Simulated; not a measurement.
# CmO2, PBE +U with spin-orbit coupling: a self-consistent calculation at fixed positions

Program: an electronic-structure code (development build), plane waves with its own PAW datasets. The cell is a known structure type with other elements put in, at an estimated volume, with no exact symmetry. It was generated, and needn't be a real material.

## Input

Lengths are in Å, energies in eV and positions fractional. Keys for the starting density, mixing and convergence are left out.

```yaml
crystal:
  lattice:
    - [0.0, 2.68707266, 2.68707266]
    - [2.68707266, 0.0, 2.68707266]
    - [2.68707266, 2.68707266, 0.0]
  atoms:
    - { symbol: Cm, position: [0.985718966, 0.021369433, 0.986154882] }
    - { symbol: O, position: [0.261595684, 0.240845721, 0.23988758] }
    - { symbol: O, position: [0.747492107, 0.749971393, 0.762650023] }
kpoints:
  mp_grid: { grid: [6, 6, 6], shift: [0.0, 0.0, 0.0] }
magnetization:
  noncollinear: true
  spin_orbit: true
scf:
  occupations: { method: fermi_dirac }
hamiltonian:
  pseudopotentials: { kind: paw_fr }
  xc: pbe
  hubbard:
    projectors: all-electron-ortho-atomic
    sites: [{ species: Cm, l: f, u: 3.82, j: 0.33 }]
basis:
  ecutwfc: 420
```

## Result

- Free energy: -17443.3317 eV per cell, -5814.4439 eV per atom (its zero depends on the PAW datasets)
- Energy extrapolated to zero smearing: -17443.3317 eV per cell
- Valence electrons: 30
- k-points at the start of the run: 112
- Spin: spinor wavefunctions, with every site's spin moment under 0.01 μB

Electrons near each atom are the smooth valence density's integral over a sphere (radii in Å: Cm 1.40, O 0.95). The spheres may overlap, only waves up to 11 Å⁻¹ are summed, and the values aren't ionic charges.

| Atom | Electrons |
|---|---|
| Cm 1 | 15.36 |
| O 2 | 5.73 |
| O 3 | 5.73 |

Eigenvalues of the Hubbard occupation matrices (spin and orbital together):

- Cm 1 5f: 0.06 0.06 0.06 0.06 0.07 0.07 0.16 0.16 1.00 1.00 1.00 1.00 1.00 1.00

Long-wave Fourier components of the smooth valence density, as the integral over the cell of the density times exp(-iG·r), in electrons:

| h k l | d, Å | Re | Im |
|---|---|---|---|
| 0 0 1 | 3.103 | 10.4 | 0.84 |
| 0 1 0 | 3.103 | 9.96 | -1.29 |
| 1 0 0 | 3.103 | 9.33 | 0.88 |
| 1 1 1 | 3.103 | 9.25 | 0.41 |
| 0 1 1 | 2.687 | -0.04 | -0.57 |
| 1 0 1 | 2.687 | -0.20 | 1.78 |
| 1 1 0 | 2.687 | -0.08 | -0.38 |
| 0 1 -1 | 1.900 | 10.3 | -0.85 |
| 1 0 -1 | 1.900 | 10.4 | -0.10 |
| 1 1 2 | 1.900 | 10.4 | 0.53 |
| 1 2 1 | 1.900 | 10.4 | -0.32 |
| 1 -1 0 | 1.900 | 10.3 | 0.74 |
| 2 1 1 | 1.900 | 10.4 | 0.43 |
| 0 1 2 | 1.620 | 2.59 | 0.12 |

A later search on this cell and these settings reached a lower state, so the state above isn't the ground state. An open f shell has many self-consistent states, and a run often ends in a higher one.
